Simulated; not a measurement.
# GaMnCu2, PBE: a self-consistent calculation at fixed positions

Program: an electronic-structure code (development build), plane waves with its own PAW datasets. The cell is a known structure type with other elements put in, then strained and with its atoms displaced. It was generated, and needn't be a real material.

## Input

Lengths are in Å, energies in eV and positions fractional. Keys for the starting density, mixing and convergence are left out.

```yaml
crystal:
  lattice:
    - [0.006839, 2.719567, 2.951132]
    - [2.892892, -0.061933, 3.019904]
    - [2.909937, 2.805383, -0.078978]
  atoms:
    - { symbol: Ga, position: [0.563498, 0.471861, 0.46664] }
    - { symbol: Mn, position: [0.999121, 0.011462, 0.988934] }
    - { symbol: Cu, position: [0.276908, 0.258846, 0.221494] }
    - { symbol: Cu, position: [0.749957, 0.715261, 0.748003] }
kpoints:
  mp_grid: { grid: [6, 5, 5], shift: [0.0, 0.5, 0.5] }
magnetization:
  spin_polarized: false
scf:
  occupations: { method: fermi_dirac }
  lower_state_search: "off"
hamiltonian:
  pseudopotentials: { kind: paw }
  xc: pbe
basis:
  ecutwfc: 420
```

## Result

- Free energy: -20930.9655 eV per cell, -5232.7414 eV per atom (its zero depends on the PAW datasets)
- Energy extrapolated to zero smearing: -20930.8619 eV per cell
- Valence electrons: 66
- k-points at the start of the run: 76
- Spin: not polarised

Electrons near each atom are the smooth valence density's integral over a sphere (radii in Å: Ga 1.40, Mn 1.40, Cu 1.40). The spheres may overlap, only waves up to 11 Å⁻¹ are summed, and the values aren't ionic charges.

| Atom | Electrons |
|---|---|
| Ga 1 | 12.44 |
| Mn 2 | 14.72 |
| Cu 3 | 18.93 |
| Cu 4 | 18.91 |

Long-wave Fourier components of the smooth valence density, as its integral over the cell times exp(-iG·r), in electrons:

| h k l | d, Å | Re | Im |
|---|---|---|---|
| 0 0 1 | 3.419 | 4.26 | -1.01 |
| 0 1 0 | 3.392 | -2.54 | -2.88 |
| 1 1 1 | 3.298 | 5.65 | 0.54 |
| 1 0 0 | 3.286 | -0.32 | 4.01 |
| 1 1 0 | 3.022 | -9.14 | -2.64 |
| 0 1 1 | 2.898 | -9.71 | -1.73 |
| 1 0 1 | 2.791 | -9.66 | -1.22 |
| 0 1 -1 | 2.104 | 38.0 | -1.68 |
| 1 0 -1 | 2.095 | 36.5 | -8.73 |
| 1 2 1 | 2.088 | 37.0 | 4.54 |
| 1 1 2 | 2.018 | 36.7 | 6.18 |
| 1 -1 0 | 2.002 | 35.6 | -6.92 |
| 2 1 1 | 2.000 | 35.9 | -2.50 |
| 1 1 -1 | 1.831 | -5.41 | 2.40 |

This state isn't known to be the ground state.
